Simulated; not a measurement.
# C2K4Be, r2SCAN: a self-consistent calculation at fixed positions

Program: an electronic-structure code (development build), plane waves with its own PAW datasets. The cell is a known structure type with other elements put in, at an estimated volume. It was generated, and needn't be a real material.

## Input

Lengths are in Å, energies in eV and positions fractional. Keys for the starting density, mixing and convergence are left out.

```yaml
crystal:
  lattice:
    - [5.391553, 0.0, 0.0]
    - [-2.695777, 4.669222, 0.0]
    - [0.0, -3.112811, 8.082824]
  atoms:
    - { symbol: C, position: [0.07885, 0.1577, 0.23655] }
    - { symbol: C, position: [0.92115, 0.8423, 0.76345] }
    - { symbol: K, position: [0.37662, 0.75324, 0.12986] }
    - { symbol: K, position: [0.62338, 0.24676, 0.87014] }
    - { symbol: K, position: [0.20862, 0.41724, 0.62586] }
    - { symbol: K, position: [0.79138, 0.58276, 0.37414] }
    - { symbol: Be, position: [0.0, 0.0, 0.0] }
kpoints:
  mp_grid: { grid: [4, 4, 3], shift: [0.0, 0.0, 0.5] }
magnetization:
  spin_polarized: false
scf:
  occupations: { method: fermi_dirac, width: 0.0122 }
  lower_state_search: "off"
hamiltonian:
  pseudopotentials: { kind: paw }
  xc: r2scan
total_charge: 1
basis:
  ecutwfc: 500
```

## Result

- Free energy: -6763.0583 eV per cell, -966.1512 eV per atom (its zero depends on the PAW datasets)
- Energy extrapolated to zero smearing: -6763.0550 eV per cell
- Valence electrons: 45
- k-points at the start of the run: 17
- Spin: not polarised

Electrons near each atom are the smooth valence density's integral over a sphere (radii in Å: C 1.06, K 1.40, Be 1.31). The spheres may overlap, only waves up to 11 Å⁻¹ are summed, and the values aren't ionic charges.

| Atom | Electrons |
|---|---|
| C 1 | 3.21 |
| C 2 | 3.21 |
| K 3 | 7.82 |
| K 4 | 7.82 |
| K 5 | 7.80 |
| K 6 | 7.80 |
| Be 7 | 1.92 |

Long-wave Fourier components of the smooth valence density, as its integral over the cell times exp(-iG·r), in electrons:

| h k l | d, Å | Re | Im |
|---|---|---|---|
| 0 0 1 | 8.083 | 2.06 | 0.00 |
| 1 0 0 | 4.585 | 1.09 | 0.00 |
| 0 1 -1 | 4.585 | 1.09 | 0.00 |
| 1 -1 0 | 4.585 | 1.09 | 0.00 |
| 1 0 -1 | 4.357 | -6.39 | 0.00 |
| 1 -1 1 | 4.357 | -6.39 | 0.00 |
| 0 1 0 | 4.357 | -6.39 | 0.00 |
| 0 0 2 | 4.041 | -5.99 | 0.00 |
| 1 0 1 | 3.699 | -7.42 | 0.00 |
| 0 1 -2 | 3.699 | -7.43 | 0.00 |
| 1 -1 -1 | 3.699 | -7.42 | 0.00 |
| 1 0 -2 | 3.364 | 15.5 | 0.00 |
| 1 -1 2 | 3.364 | 15.5 | 0.00 |
| 0 1 1 | 3.364 | 15.5 | 0.00 |

This state isn't known to be the ground state.
